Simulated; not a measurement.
# Gd2Mo2C3, PBE: a self-consistent calculation at fixed positions

Program: an electronic-structure code (development build), plane waves with its own PAW datasets. The cell is strained, with displaced atoms. It was generated, and needn't be a real material.

## Input

Lengths are in Å, energies in eV and positions fractional. Keys for the starting density, mixing and convergence are left out.

```yaml
crystal:
  lattice:
    - [-0.02803, 3.354035, -0.002673]
    - [5.942328, -1.726566, -0.033097]
    - [2.287227, -0.014646, -5.24542]
  atoms:
    - { symbol: Gd, position: [0.348748, 0.779628, 0.812274] }
    - { symbol: Gd, position: [0.590892, 0.204566, 0.186039] }
    - { symbol: Mo, position: [0.177755, 0.334221, 0.670893] }
    - { symbol: Mo, position: [0.875531, 0.687542, 0.331512] }
    - { symbol: C, position: [0.208769, 0.481382, 0.26982] }
    - { symbol: C, position: [0.751207, 0.482399, 0.761133] }
    - { symbol: C, position: [0.98792, 0.963425, 0.007841] }
kpoints:
  mp_grid: { grid: [6, 4, 4], shift: [0.5, 0.0, 0.5] }
magnetization:
  spin_polarized: false
scf:
  occupations: { method: fermi_dirac }
  lower_state_search: "off"
hamiltonian:
  pseudopotentials: { kind: paw }
  xc: pbe
basis:
  ecutwfc: 420
```

## Result

- Free energy: -29316.5654 eV per cell, -4188.0808 eV per atom (its zero depends on the PAW datasets)
- Energy extrapolated to zero smearing: -29315.8289 eV per cell
- Valence electrons: 76
- k-points at the start of the run: 48
- Spin: not polarised

Electrons near each atom are the smooth valence density's integral over a sphere (radii in Å: Gd 1.40, Mo 1.40, C 1.06). The spheres may overlap, only waves up to 11 Å⁻¹ are summed, and the values aren't ionic charges.

| Atom | Electrons |
|---|---|
| Gd 1 | 16.04 |
| Gd 2 | 16.03 |
| Mo 3 | 13.06 |
| Mo 4 | 13.12 |
| C 5 | 3.87 |
| C 6 | 3.98 |
| C 7 | 3.87 |

Long-wave Fourier components of the smooth valence density, as its integral over the cell times exp(-iG·r), in electrons:

| h k l | d, Å | Re | Im |
|---|---|---|---|
| 0 1 0 | 5.420 | -6.76 | 1.07 |
| 0 0 1 | 5.232 | 3.75 | -0.02 |
| 0 1 1 | 4.879 | 2.23 | -2.34 |
| 1 -1 0 | 3.218 | -8.94 | -3.83 |
| 1 0 0 | 3.189 | -3.04 | -4.38 |
| 0 1 -1 | 3.176 | 15.1 | 2.30 |
| 0 2 1 | 2.942 | -19.6 | 0.20 |
| 1 -1 -1 | 2.899 | 9.38 | -1.02 |
| 1 0 1 | 2.882 | 11.0 | 0.24 |
| 0 1 2 | 2.851 | -17.9 | -0.47 |
| 0 2 0 | 2.710 | -19.1 | 1.37 |
| 0 0 2 | 2.616 | -21.8 | 0.52 |
| 1 -1 1 | 2.607 | -22.2 | -1.61 |
| 1 0 -1 | 2.588 | -23.4 | 0.18 |

This state isn't known to be the ground state.
